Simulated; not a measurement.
# H8Ca4, r2SCAN: a self-consistent calculation at fixed positions

Program: an electronic-structure code (development build), plane waves with its own PAW datasets. The cell is disordered. It was generated, and needn't be a real material.

## Input

Lengths are in Å, energies in eV and positions fractional. Keys for the starting density, mixing and convergence are left out.

```yaml
crystal:
  lattice:
    - [5.254868, -1.336435, 0.194221]
    - [1.234861, 5.290317, 0.8463]
    - [0.423963, -1.374592, 5.218995]
  atoms:
    - { symbol: H, position: [0.642262, 0.614841, 0.318414] }
    - { symbol: H, position: [0.051831, 0.573678, 0.776453] }
    - { symbol: H, position: [0.357305, 0.01402, 0.909243] }
    - { symbol: H, position: [0.224444, 0.870556, 0.705412] }
    - { symbol: Ca, position: [0.614335, 0.224789, 0.469384] }
    - { symbol: Ca, position: [0.14262, 0.576994, 0.340252] }
    - { symbol: Ca, position: [0.628254, 0.681298, 0.900886] }
    - { symbol: Ca, position: [0.965757, 0.184058, 0.908168] }
    - { symbol: H, position: [0.511531, 0.825713, 0.329098] }
    - { symbol: H, position: [0.460604, 0.845895, 0.582692] }
    - { symbol: H, position: [0.264892, 0.430682, 0.693201] }
    - { symbol: H, position: [0.329106, 0.977454, 0.288802] }
kpoints:
  mp_grid: { grid: [4, 4, 4], shift: [0.0, 0.0, 0.0] }
magnetization:
  spin_polarized: false
scf:
  occupations: { method: fermi_dirac, width: 0.0111 }
  lower_state_search: "off"
hamiltonian:
  pseudopotentials: { kind: paw }
  xc: r2scan
basis:
  ecutwfc: 500
```

## Result

- Free energy: -7410.4116 eV per cell, -617.5343 eV per atom (its zero depends on the PAW datasets)
- Energy extrapolated to zero smearing: -7410.4109 eV per cell
- Valence electrons: 48
- k-points at the start of the run: 36
- Spin: not polarised

Electrons near each atom are the smooth valence density's integral over a sphere (radii in Å: H 0.66, Ca 1.40). The spheres may overlap, only waves up to 11 Å⁻¹ are summed, and the values aren't ionic charges.

| Atom | Electrons |
|---|---|
| H 1 | 0.62 |
| H 2 | 0.61 |
| H 3 | 0.59 |
| H 4 | 0.56 |
| Ca 5 | 8.49 |
| Ca 6 | 8.42 |
| Ca 7 | 8.48 |
| Ca 8 | 8.49 |
| H 9 | 0.60 |
| H 10 | 0.62 |
| H 11 | 0.65 |
| H 12 | 0.58 |

Long-wave Fourier components of the smooth valence density, as the integral over the cell of the density times exp(-iG·r), in electrons:

| h k l | d, Å | Re | Im |
|---|---|---|---|
| 0 1 0 | 5.481 | -4.87 | -1.45 |
| 1 0 0 | 5.344 | -1.18 | 3.32 |
| 0 0 1 | 5.316 | -0.52 | 1.95 |
| 1 0 1 | 4.143 | 0.41 | 3.70 |
| 0 1 -1 | 3.972 | 0.88 | -0.44 |
| 1 -1 0 | 3.827 | -5.50 | 6.62 |
| 1 1 0 | 3.825 | 1.80 | -2.29 |
| 0 1 1 | 3.677 | 3.70 | 7.01 |
| 1 0 -1 | 3.481 | 9.60 | 3.31 |
| 1 -1 1 | 3.405 | 10.1 | 16.2 |
| 1 1 1 | 3.213 | 7.81 | -14.9 |
| 1 1 -1 | 3.007 | -10.4 | -15.7 |
| 1 -1 -1 | 2.874 | 14.4 | -0.47 |
| 0 2 0 | 2.741 | -7.18 | -12.5 |

This state isn't known to be the ground state.
